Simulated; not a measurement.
# As4Pd6Sn4, a composed functional: a self-consistent calculation at fixed positions

Program: an electronic-structure code (development build), plane waves with its own PAW datasets. The cell is a known structure type with other elements put in, at an estimated volume. It was generated, and needn't be a real material.

## Input

Lengths are in Å, energies in eV and positions fractional. Keys for the starting density, mixing and convergence are left out.

```yaml
crystal:
  lattice:
    - [4.52752, 0.0, 0.0]
    - [-2.26376, 3.920951, 0.0]
    - [-2.26376, 1.306984, 14.842971]
  atoms:
    - { symbol: As, position: [0.42303, 0.57697, 0.26909] }
    - { symbol: As, position: [0.57697, 0.42303, 0.73091] }
    - { symbol: As, position: [0.5, 0.5, 0.5] }
    - { symbol: As, position: [0.0, 0.0, 0.0] }
    - { symbol: Pd, position: [0.06424, 0.93576, 0.19272] }
    - { symbol: Pd, position: [0.93576, 0.06424, 0.80728] }
    - { symbol: Pd, position: [0.20272, 0.79728, 0.60816] }
    - { symbol: Pd, position: [0.79728, 0.20272, 0.39184] }
    - { symbol: Pd, position: [0.35619, 0.64381, 0.06857] }
    - { symbol: Pd, position: [0.64381, 0.35619, 0.93143] }
    - { symbol: Sn, position: [0.12563, 0.87437, 0.37689] }
    - { symbol: Sn, position: [0.87437, 0.12563, 0.62311] }
    - { symbol: Sn, position: [0.29116, 0.70884, 0.87348] }
    - { symbol: Sn, position: [0.70884, 0.29116, 0.12652] }
kpoints:
  mp_grid: { grid: [5, 5, 2], shift: [0.5, 0.5, 0.0] }
magnetization:
  spin_polarized: false
scf:
  occupations: { method: gaussian, width: 0.2127 }
  lower_state_search: "off"
hamiltonian:
  pseudopotentials: { kind: paw }
  xc: { exchange: { rpbe: 0.36, b88: 0.64 }, correlation: lyp }
basis:
  ecutwfc: 420
```

## Result

- Free energy: -85509.4433 eV per cell, -6107.8174 eV per atom (its zero depends on the PAW datasets)
- Energy extrapolated to zero smearing: -85509.3762 eV per cell
- Valence electrons: 224
- k-points at the start of the run: 18
- Spin: not polarised

Electrons near each atom are the smooth valence density's integral over a sphere (radii in Å: As 1.40, Pd 1.40, Sn 1.40). The spheres may overlap, only waves up to 11 Å⁻¹ are summed, and the values aren't ionic charges.

| Atom | Electrons |
|---|---|
| As 1 | 13.83 |
| As 2 | 13.83 |
| As 3 | 13.74 |
| As 4 | 13.99 |
| Pd 5 | 17.34 |
| Pd 6 | 17.34 |
| Pd 7 | 17.34 |
| Pd 8 | 17.34 |
| Pd 9 | 17.36 |
| Pd 10 | 17.36 |
| Sn 11 | 12.37 |
| Sn 12 | 12.37 |
| Sn 13 | 12.33 |
| Sn 14 | 12.33 |

Long-wave Fourier components of the smooth valence density, as its integral over the cell times exp(-iG·r), in electrons:

| h k l | d, Å | Re | Im |
|---|---|---|---|
| 0 0 1 | 14.843 | 13.1 | 0.00 |
| 0 0 2 | 7.421 | 4.54 | 0.00 |
| 0 0 3 | 4.948 | 3.18 | 0.00 |
| 0 1 0 | 3.906 | 4.72 | 0.00 |
| 1 0 0 | 3.906 | 4.72 | 0.00 |
| 1 -1 -1 | 3.906 | 4.72 | 0.00 |
| 0 1 1 | 3.861 | 8.75 | 0.00 |
| 1 0 -1 | 3.861 | 8.75 | 0.00 |
| 1 -1 0 | 3.861 | 8.75 | 0.00 |
| 0 0 4 | 3.711 | -20.5 | 0.00 |
| 1 0 1 | 3.698 | -9.80 | 0.00 |
| 1 -1 -2 | 3.698 | -9.80 | 0.00 |
| 0 1 -1 | 3.698 | -9.80 | 0.00 |
| 0 1 2 | 3.588 | 5.79 | 0.00 |

This state isn't known to be the ground state.
